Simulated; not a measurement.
# HFe2Ti2, r2SCAN: a self-consistent calculation at fixed positions

Program: an electronic-structure code (development build), plane waves with its own PAW datasets. The system is an isolated atom, molecule or cluster in a periodic box.

## Input

Lengths are in Å, energies in eV and positions fractional. Keys for the starting density, mixing and convergence are left out.

```yaml
crystal:
  lattice:
    - [12.552696, 0.0, 0.0]
    - [0.0, 12.499166, 0.0]
    - [0.0, 0.0, 12.456122]
  atoms:
    - { symbol: H, position: [0.561394381, 0.49081694, 0.53254045] }
    - { symbol: Fe, position: [0.502929268, 0.591177704, 0.598495046] }
    - { symbol: Ti, position: [0.578007874, 0.599877725, 0.401504954] }
    - { symbol: Ti, position: [0.398415968, 0.471297378, 0.46891672] }
    - { symbol: Fe, position: [0.601584032, 0.400122275, 0.446850372] }
kpoints:
  mp_grid: { grid: [1, 1, 1], shift: [0.0, 0.0, 0.0] }
magnetization:
  spin_polarized: false
scf:
  occupations: { method: methfessel_paxton, width: 0.1818 }
  lower_state_search: "off"
hamiltonian:
  pseudopotentials: { kind: paw }
  xc: r2scan
basis:
  ecutwfc: 500
```

## Result

- Free energy: -13979.7362 eV per cell, -2795.9472 eV per atom (its zero depends on the PAW datasets)
- Energy extrapolated to zero smearing: -13979.7300 eV per cell
- Valence electrons: 57
- k-points at the start of the run: 1
- Spin: not polarised

Electrons near each atom are the smooth valence density's integral over a sphere (radii in Å: H 0.66, Fe 1.40, Ti 1.40). The spheres may overlap, only waves up to 11 Å⁻¹ are summed, and the values aren't ionic charges.

| Atom | Electrons |
|---|---|
| H 1 | 0.72 |
| Fe 2 | 15.34 |
| Ti 3 | 10.57 |
| Ti 4 | 10.55 |
| Fe 5 | 15.33 |

Long-wave Fourier components of the smooth valence density, as its integral over the cell times exp(-iG·r), in electrons:

| h k l | d, Å | Re | Im |
|---|---|---|---|
| 1 0 0 | 12.553 | -48.7 | 8.54 |
| 0 1 0 | 12.499 | -47.6 | 3.91 |
| 0 0 1 | 12.456 | -49.2 | -4.69 |
| 1 1 0 | 8.857 | 41.7 | -10.9 |
| 1 -1 0 | 8.857 | 39.5 | -0.75 |
| 1 0 1 | 8.842 | 46.3 | -4.59 |
| 1 0 -1 | 8.842 | 37.4 | -9.41 |
| 0 1 1 | 8.823 | 36.9 | 2.04 |
| 0 1 -1 | 8.823 | 45.7 | -5.46 |
| 1 1 1 | 7.218 | -35.7 | 5.78 |
| 1 1 -1 | 7.218 | -37.2 | 9.43 |
| 1 -1 1 | 7.218 | -41.2 | -0.23 |
| 1 -1 -1 | 7.218 | -26.2 | 3.63 |
| 2 0 0 | 6.276 | 28.8 | -13.7 |

This state isn't known to be the ground state.
